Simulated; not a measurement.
# PbF2Ga2, PBE: a self-consistent calculation at fixed positions

Program: an electronic-structure code (development build), plane waves with its own PAW datasets. The cell is a stack of two films. It was generated, and needn't be a real material.

## Input

Lengths are in Å, energies in eV and positions fractional. Keys for the starting density, mixing and convergence are left out.

```yaml
crystal:
  lattice:
    - [3.479559, -0.00251, 0.002195]
    - [1.741954, -3.017986, 0.005064]
    - [0.005379, -0.011224, 8.526968]
  atoms:
    - { symbol: Pb, position: [0.4388, 0.572182, 0.279106] }
    - { symbol: F, position: [0.822411, 0.883942, 0.41948] }
    - { symbol: F, position: [0.11283, 0.26267, 0.151596] }
    - { symbol: Ga, position: [0.828825, 0.700509, 0.681346] }
    - { symbol: Ga, position: [0.093847, 0.038933, 0.883727] }
kpoints:
  mp_grid: { grid: [6, 6, 2], shift: [0.5, 0.0, 0.5] }
magnetization:
  spin_polarized: false
scf:
  occupations: { method: fermi_dirac }
  lower_state_search: "off"
hamiltonian:
  pseudopotentials: { kind: paw }
  xc: pbe
basis:
  ecutwfc: 420
```

## Result

- Free energy: -21087.6787 eV per cell, -4217.5357 eV per atom (its zero depends on the PAW datasets)
- Energy extrapolated to zero smearing: -21087.6523 eV per cell
- Valence electrons: 54
- k-points at the start of the run: 36
- Spin: not polarised

Electrons near each atom are the smooth valence density's integral over a sphere (radii in Å: Pb 1.40, F 0.96, Ga 1.40). The spheres may overlap, only waves up to 11 Å⁻¹ are summed, and the values aren't ionic charges.

| Atom | Electrons |
|---|---|
| Pb 1 | 12.10 |
| F 2 | 6.73 |
| F 3 | 6.75 |
| Ga 4 | 11.79 |
| Ga 5 | 11.78 |

Long-wave Fourier components of the smooth valence density, as its integral over the cell times exp(-iG·r), in electrons:

| h k l | d, Å | Re | Im |
|---|---|---|---|
| 0 0 1 | 8.527 | -0.28 | -1.87 |
| 0 0 2 | 4.263 | -13.7 | 5.44 |
| 0 1 0 | 3.017 | 2.89 | 7.93 |
| 1 1 0 | 3.016 | -0.65 | -4.18 |
| 1 0 0 | 3.012 | 11.4 | 1.48 |
| 0 1 1 | 2.846 | -0.83 | -3.81 |
| 1 1 1 | 2.846 | 7.53 | -19.1 |
| 0 0 3 | 2.842 | 1.70 | 3.99 |
| 0 1 -1 | 2.842 | 10.6 | -19.7 |
| 1 1 -1 | 2.841 | 3.94 | -4.96 |
| 1 0 -1 | 2.841 | 12.0 | -23.2 |
| 1 0 1 | 2.840 | -1.67 | -1.81 |
| 0 1 2 | 2.466 | 8.98 | 6.80 |
| 1 1 2 | 2.465 | 0.56 | 18.0 |

This state isn't known to be the ground state.
